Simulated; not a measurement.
# Nb4S4, r2SCAN: a self-consistent calculation at fixed positions

Program: an electronic-structure code (development build), plane waves with its own PAW datasets. The cell is a known structure type with other elements put in, at an estimated volume. It was generated, and needn't be a real material.

## Input

Lengths are in Å, energies in eV and positions fractional. Keys for the starting density, mixing and convergence are left out.

```yaml
crystal:
  lattice:
    - [-3.49106123, 3.49106123, 3.04706099]
    - [3.49106123, -3.49106123, 3.04706099]
    - [3.49106123, 3.49106123, -3.04706099]
  atoms:
    - { symbol: Nb, position: [0.25, 0.25, 0.0] }
    - { symbol: Nb, position: [0.75, 0.75, 0.0] }
    - { symbol: Nb, position: [0.75, 0.25, 0.5] }
    - { symbol: Nb, position: [0.25, 0.75, 0.5] }
    - { symbol: S, position: [0.679, 0.179, 0.858] }
    - { symbol: S, position: [0.179, 0.321, 0.5] }
    - { symbol: S, position: [0.321, 0.821, 0.142] }
    - { symbol: S, position: [0.821, 0.679, 0.5] }
kpoints:
  mp_grid: { grid: [4, 4, 4], shift: [0.0, 0.0, 0.0] }
magnetization:
  spin_polarized: false
scf:
  occupations: { method: fermi_dirac }
  lower_state_search: "off"
hamiltonian:
  pseudopotentials: { kind: paw }
  xc: r2scan
basis:
  ecutwfc: 500
```

## Result

- Free energy: -21880.5832 eV per cell, -2735.0729 eV per atom (its zero depends on the PAW datasets)
- Energy extrapolated to zero smearing: -21880.4388 eV per cell
- Valence electrons: 76
- k-points at the start of the run: 13
- Spin: not polarised

Electrons near each atom are the smooth valence density's integral over a sphere (radii in Å: Nb 1.40, S 1.32). The spheres may overlap, only waves up to 11 Å⁻¹ are summed, and the values aren't ionic charges.

| Atom | Electrons |
|---|---|
| Nb 1 | 10.99 |
| Nb 2 | 10.99 |
| Nb 3 | 11.74 |
| Nb 4 | 11.74 |
| S 5 | 5.59 |
| S 6 | 5.59 |
| S 7 | 5.59 |
| S 8 | 5.59 |

Long-wave Fourier components of the smooth valence density, as the integral over the cell of the density times exp(-iG·r), in electrons:

| h k l | d, Å | Re | Im |
|---|---|---|---|
| 0 0 1 | 4.937 | -3.46 | 0.00 |
| 1 -1 0 | 4.937 | -3.46 | 0.00 |
| 1 -1 1 | 3.491 | 23.4 | 0.00 |
| 1 -1 -1 | 3.491 | 23.4 | 0.00 |
| 1 1 -1 | 3.047 | -16.6 | 0.00 |
| 0 1 1 | 2.779 | 6.49 | 0.00 |
| 0 1 -2 | 2.779 | -6.49 | 0.00 |
| 1 0 1 | 2.779 | -6.49 | 0.00 |
| 1 0 -2 | 2.779 | 6.49 | 0.00 |
| 1 -2 0 | 2.779 | -6.49 | 0.00 |
| 1 -2 1 | 2.779 | 6.49 | 0.00 |
| 2 -1 0 | 2.779 | 6.49 | 0.00 |
| 2 -1 -1 | 2.779 | -6.49 | 0.00 |
| 0 2 -1 | 2.593 | -1.24 | 0.00 |

This state isn't known to be the ground state.
